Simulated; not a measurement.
# F12K2Nb2, PBEsol: a self-consistent calculation at fixed positions

Program: an electronic-structure code (development build), plane waves with its own PAW datasets. The cell is disordered. It was generated, and needn't be a real material.

## Input

Lengths are in Å, energies in eV and positions fractional. Keys for the starting density, mixing and convergence are left out.

```yaml
crystal:
  lattice:
    - [7.098671, 0.608129, 0.021155]
    - [0.313739, 6.713659, 2.078673]
    - [-0.140779, 0.109357, 6.402368]
  atoms:
    - { symbol: F, position: [0.345767, 0.262443, 0.212646] }
    - { symbol: F, position: [0.957749, 0.559424, 0.158025] }
    - { symbol: F, position: [0.744568, 0.582687, 0.381563] }
    - { symbol: F, position: [0.398284, 0.847551, 0.630107] }
    - { symbol: F, position: [0.989296, 0.357239, 0.443623] }
    - { symbol: F, position: [0.157965, 0.155117, 0.074818] }
    - { symbol: F, position: [0.013759, 0.125948, 0.33886] }
    - { symbol: F, position: [0.746948, 0.2739, 0.408653] }
    - { symbol: F, position: [0.231912, 0.535509, 0.168426] }
    - { symbol: F, position: [0.425019, 0.003579, 0.081182] }
    - { symbol: F, position: [0.282547, 0.013743, 0.361205] }
    - { symbol: F, position: [0.030513, 0.517585, 0.885808] }
    - { symbol: K, position: [0.881654, 0.98514, 0.852379] }
    - { symbol: K, position: [0.615081, 0.493914, 0.941239] }
    - { symbol: Nb, position: [0.076467, 0.714704, 0.460368] }
    - { symbol: Nb, position: [0.336656, 0.226559, 0.648905] }
kpoints:
  mp_grid: { grid: [3, 3, 3], shift: [0.5, 0.0, 0.0] }
magnetization:
  spin_polarized: false
scf:
  occupations: { method: fermi_dirac, width: 0.0819 }
  lower_state_search: "off"
hamiltonian:
  pseudopotentials: { kind: paw }
  xc: pbesol
basis:
  ecutwfc: 420
```

## Result

- Free energy: -21597.7982 eV per cell, -1349.8624 eV per atom (its zero depends on the PAW datasets)
- Energy extrapolated to zero smearing: -21597.5781 eV per cell
- Valence electrons: 128
- k-points at the start of the run: 14
- Spin: not polarised

Electrons near each atom are the smooth valence density's integral over a sphere (radii in Å: F 0.96, K 1.40, Nb 1.40). The spheres may overlap, only waves up to 11 Å⁻¹ are summed, and the values aren't ionic charges.

| Atom | Electrons |
|---|---|
| F 1 | 6.50 |
| F 2 | 6.50 |
| F 3 | 6.50 |
| F 4 | 6.55 |
| F 5 | 6.50 |
| F 6 | 6.50 |
| F 7 | 6.49 |
| F 8 | 6.50 |
| F 9 | 6.49 |
| F 10 | 6.51 |
| F 11 | 6.51 |
| F 12 | 6.50 |
| K 13 | 7.78 |
| K 14 | 7.78 |
| Nb 15 | 10.50 |
| Nb 16 | 10.52 |

Long-wave Fourier components of the smooth valence density, as its integral over the cell times exp(-iG·r), in electrons:

| h k l | d, Å | Re | Im |
|---|---|---|---|
| 1 0 0 | 7.054 | 17.8 | -21.8 |
| 0 1 0 | 6.622 | -6.30 | -15.7 |
| 0 0 1 | 6.077 | -8.83 | -21.6 |
| 0 1 1 | 5.407 | -11.4 | 6.15 |
| 1 1 0 | 5.203 | -19.6 | -11.4 |
| 1 0 -1 | 4.748 | 0.51 | 11.1 |
| 1 -1 0 | 4.524 | -5.35 | -18.4 |
| 1 0 1 | 4.473 | -11.9 | -10.1 |
| 1 1 1 | 4.421 | -14.9 | 12.2 |
| 1 -1 -1 | 4.172 | 17.7 | 2.83 |
| 0 1 -1 | 3.905 | 4.41 | -5.42 |
| 1 1 -1 | 3.606 | 0.77 | 2.25 |
| 2 0 0 | 3.527 | 2.03 | 11.7 |
| 0 2 1 | 3.392 | 15.0 | -9.12 |

This state isn't known to be the ground state.
